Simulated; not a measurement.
# BeSi3, HSE06: a self-consistent calculation at fixed positions

Program: an electronic-structure code (development build), plane waves with its own PAW datasets. The cell is a known structure type with other elements put in, then strained and with its atoms displaced. It was generated, and needn't be a real material.

## Input

Lengths are in Å, energies in eV and positions fractional. Keys for the starting density, mixing and convergence are left out.

```yaml
crystal:
  lattice:
    - [3.87404, 0.017873, 0.067238]
    - [0.017873, 3.840483, 0.073934]
    - [0.067238, 0.073934, 3.778547]
  atoms:
    - { symbol: Be, position: [0.002657, 0.03373, 0.987271] }
    - { symbol: Si, position: [0.047818, 0.481787, 0.524561] }
    - { symbol: Si, position: [0.516475, 0.992107, 0.515779] }
    - { symbol: Si, position: [0.458618, 0.509934, 0.962103] }
kpoints:
  mp_grid: { grid: [3, 3, 3], shift: [0, 0, 0] }
magnetization:
  spin_polarized: false
scf:
  occupations: { method: fermi_dirac }
hamiltonian:
  pseudopotentials: { kind: paw }
  xc: hse06
basis:
  ecutwfc: 420
```

## Result

The hybrid ran on the mesh above. Its free energy and density were then corrected to a 5×5×5 mesh, by adding the change that a PBE run showed between the two meshes.

- Free energy: -1998.9380 eV per cell, -499.7345 eV per atom (its zero depends on the PAW datasets)
- Valence electrons: 14
- k-points at the start of the run: 14
- Spin: not polarised

Electrons near each atom are the smooth valence density's integral over a sphere (radii in Å: Be 1.31, Si 1.40). The spheres may overlap, only waves up to 11 Å⁻¹ are summed, and the values aren't ionic charges.

| Atom | Electrons |
|---|---|
| Be 1 | 1.71 |
| Si 2 | 3.45 |
| Si 3 | 3.35 |
| Si 4 | 3.47 |

Long-wave Fourier components of the smooth valence density, as its integral over the cell times exp(-iG·r), in electrons:

| h k l | d, Å | Re | Im |
|---|---|---|---|
| 1 0 0 | 3.872 | -0.93 | -0.85 |
| 0 1 0 | 3.838 | -0.94 | -0.20 |
| 0 0 1 | 3.775 | -0.90 | 0.96 |
| 1 0 1 | 2.751 | -0.22 | -0.16 |
| 0 1 1 | 2.745 | -0.40 | -0.21 |
| 1 1 0 | 2.737 | -0.43 | 0.24 |
| 1 -1 0 | 2.715 | -0.35 | 0.79 |
| 1 0 -1 | 2.657 | -0.38 | 0.06 |
| 0 1 -1 | 2.641 | -0.35 | 0.19 |
| 1 1 1 | 2.273 | 0.81 | -0.03 |
| 1 -1 -1 | 2.207 | 0.64 | -0.04 |
| 1 -1 1 | 2.201 | 0.45 | -0.01 |
| 1 1 -1 | 2.163 | 0.43 | -0.04 |
| 2 0 0 | 1.936 | -0.20 | 0.00 |

This state isn't known to be the ground state.
